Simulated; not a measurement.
# Mn6O9, PBEsol: a self-consistent calculation at fixed positions

Program: an electronic-structure code (development build), plane waves with its own PAW datasets. The cell is a known structure type with other elements put in, at an estimated volume. It was generated, and needn't be a real material.

## Input

Lengths are in Å, energies in eV and positions fractional. Keys for the starting density, mixing and convergence are left out.

```yaml
crystal:
  lattice:
    - [0.0, 3.003157, 0.0]
    - [5.957903, -1.501578, 0.0]
    - [1.298313, 0.0, -7.288694]
  atoms:
    - { symbol: Mn, position: [0.6349, 0.2698, 0.5114] }
    - { symbol: Mn, position: [0.3651, 0.7302, 0.4886] }
    - { symbol: Mn, position: [0.6901, 0.3802, 0.8616] }
    - { symbol: Mn, position: [0.3099, 0.6198, 0.1384] }
    - { symbol: Mn, position: [0.9666, 0.9332, 0.8129] }
    - { symbol: Mn, position: [0.0334, 0.0668, 0.1871] }
    - { symbol: O, position: [0.128, 0.256, 0.724] }
    - { symbol: O, position: [0.872, 0.744, 0.276] }
    - { symbol: O, position: [0.827, 0.654, 0.976] }
    - { symbol: O, position: [0.173, 0.346, 0.024] }
    - { symbol: O, position: [0.793, 0.586, 0.627] }
    - { symbol: O, position: [0.207, 0.414, 0.373] }
    - { symbol: O, position: [0.478, 0.956, 0.665] }
    - { symbol: O, position: [0.522, 0.044, 0.335] }
    - { symbol: O, position: [0.5, 0.0, 0.0] }
kpoints:
  mp_grid: { grid: [6, 3, 3], shift: [0.0, 0.0, 0.0] }
magnetization:
  spin_polarized: false
scf:
  occupations: { method: fermi_dirac, width: 0.1179 }
  lower_state_search: "off"
hamiltonian:
  pseudopotentials: { kind: paw }
  xc: pbesol
total_charge: -1
basis:
  ecutwfc: 420
```

## Result

- Free energy: -28239.0596 eV per cell, -1882.6040 eV per atom (its zero depends on the PAW datasets)
- Energy extrapolated to zero smearing: -28238.5147 eV per cell
- Valence electrons: 145
- k-points at the start of the run: 28
- Spin: not polarised

Electrons near each atom are the smooth valence density's integral over a sphere (radii in Å: Mn 1.40, O 0.95). The spheres may overlap, only waves up to 11 Å⁻¹ are summed, and the values aren't ionic charges.

| Atom | Electrons |
|---|---|
| Mn 1 | 15.25 |
| Mn 2 | 15.25 |
| Mn 3 | 15.66 |
| Mn 4 | 15.66 |
| Mn 5 | 15.88 |
| Mn 6 | 15.88 |
| O 7 | 5.74 |
| O 8 | 5.74 |
| O 9 | 5.80 |
| O 10 | 5.80 |
| O 11 | 5.72 |
| O 12 | 5.72 |
| O 13 | 5.79 |
| O 14 | 5.79 |
| O 15 | 5.66 |

Long-wave Fourier components of the smooth valence density, as its integral over the cell times exp(-iG·r), in electrons:

| h k l | d, Å | Re | Im |
|---|---|---|---|
| 0 0 1 | 7.289 | 2.26 | 0.00 |
| 0 1 0 | 5.866 | 1.60 | 0.00 |
| 0 1 1 | 5.020 | 9.10 | 0.00 |
| 0 1 -1 | 4.222 | -7.20 | 0.00 |
| 0 0 2 | 3.644 | 2.71 | 0.00 |
| 0 1 2 | 3.372 | -11.2 | 0.00 |
| 0 2 0 | 2.933 | -0.75 | 0.00 |
| 1 0 0 | 2.909 | -1.54 | 0.00 |
| 1 -1 0 | 2.909 | -1.54 | 0.00 |
| 0 2 1 | 2.903 | -5.82 | 0.00 |
| 0 1 -2 | 2.878 | -23.4 | 0.00 |
| 1 0 1 | 2.743 | -1.62 | 0.00 |
| 1 -1 -1 | 2.743 | -1.62 | 0.00 |
| 1 0 -1 | 2.663 | 35.0 | 0.00 |

This state isn't known to be the ground state.
